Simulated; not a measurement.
# Mn2I4, r2SCAN +U: a self-consistent calculation at fixed positions

Program: an electronic-structure code (development build), plane waves with its own PAW datasets. The cell is a slab in vacuum. It was generated, and needn't be a real material.

## Input

Lengths are in Å, energies in eV and positions fractional. Keys for the starting density, mixing and convergence are left out.

```yaml
crystal:
  lattice:
    - [4.132542, 0.0, 0.0]
    - [-0.001357, -6.905462, 0.0]
    - [0.0, 0.0, 22.69842984]
  atoms:
    - { symbol: Mn, position: [0.409531, 0.001539, 0.4715803], spin: 4.5 }
    - { symbol: Mn, position: [0.951981, 0.003468, 0.62552476], spin: 4.5 }
    - { symbol: I, position: [0.436479, 0.226445, 0.37447524] }
    - { symbol: I, position: [0.910652, 0.270179, 0.52529619] }
    - { symbol: I, position: [0.899157, 0.730689, 0.42331792] }
    - { symbol: I, position: [0.41407, 0.72856, 0.57055595] }
kpoints:
  mp_grid: { grid: [4, 3, 1], shift: [0.0, 0.5, 0.0] }
magnetization:
  spin_polarized: true
scf:
  occupations: { method: fermi_dirac }
hamiltonian:
  pseudopotentials: { kind: paw }
  xc: r2scan
  hubbard:
    projectors: all-electron-ortho-atomic
    sites: [{ species: Mn, l: d, u_eff: 5.87 }]
efield:
  axis: 3
  dipole_correction: true
  amplitude: 0.161
basis:
  ecutwfc: 500
```

## Result

- Free energy: -37920.4799 eV per cell, -6320.0800 eV per atom (its zero depends on the PAW datasets)
- Energy extrapolated to zero smearing: -37920.4193 eV per cell
- Valence electrons: 98
- k-points at the start of the run: 7
- Spin: collinear
- Total spin moment of the cell: about 10.1 μB

Electrons near each atom are the smooth valence density's integral over a sphere (radii in Å: Mn 1.40, I 1.40). The spheres may overlap, only waves up to 11 Å⁻¹ are summed, and the values aren't ionic charges. The spin moments are the program's own, from other spheres that don't overlap.

| Atom | Electrons | Spin moment, μB |
|---|---|---|
| Mn 1 | 13.66 | 4.65 |
| Mn 2 | 13.49 | 4.97 |
| I 3 | 15.04 | -0.19 |
| I 4 | 15.11 | 0.00 |
| I 5 | 15.07 | -0.11 |
| I 6 | 15.10 | 0.03 |

Long-wave Fourier components of the smooth valence density, as its integral over the cell times exp(-iG·r), in electrons:

| h k l | d, Å | Re | Im |
|---|---|---|---|
| 0 0 1 | 22.698 | -83.7 | -2.09 |
| 0 0 2 | 11.349 | 48.4 | 2.68 |
| 0 0 3 | 7.566 | -10.4 | -1.42 |
| 0 1 0 | 6.905 | 23.6 | -0.33 |
| 0 1 1 | 6.606 | -26.5 | 4.00 |
| 0 1 -1 | 6.606 | -11.5 | -6.37 |
| 0 1 2 | 5.899 | 17.3 | -2.06 |
| 0 1 -2 | 5.899 | -0.70 | 9.32 |
| 0 0 4 | 5.675 | -14.0 | -0.70 |
| 0 1 3 | 5.101 | -1.07 | -2.60 |
| 0 1 -3 | 5.101 | 4.61 | -2.66 |
| 0 0 5 | 4.540 | 18.7 | 2.31 |
| 0 1 4 | 4.384 | -12.5 | 4.71 |
| 0 1 -4 | 4.384 | 2.01 | -13.7 |

This state isn't known to be the ground state.
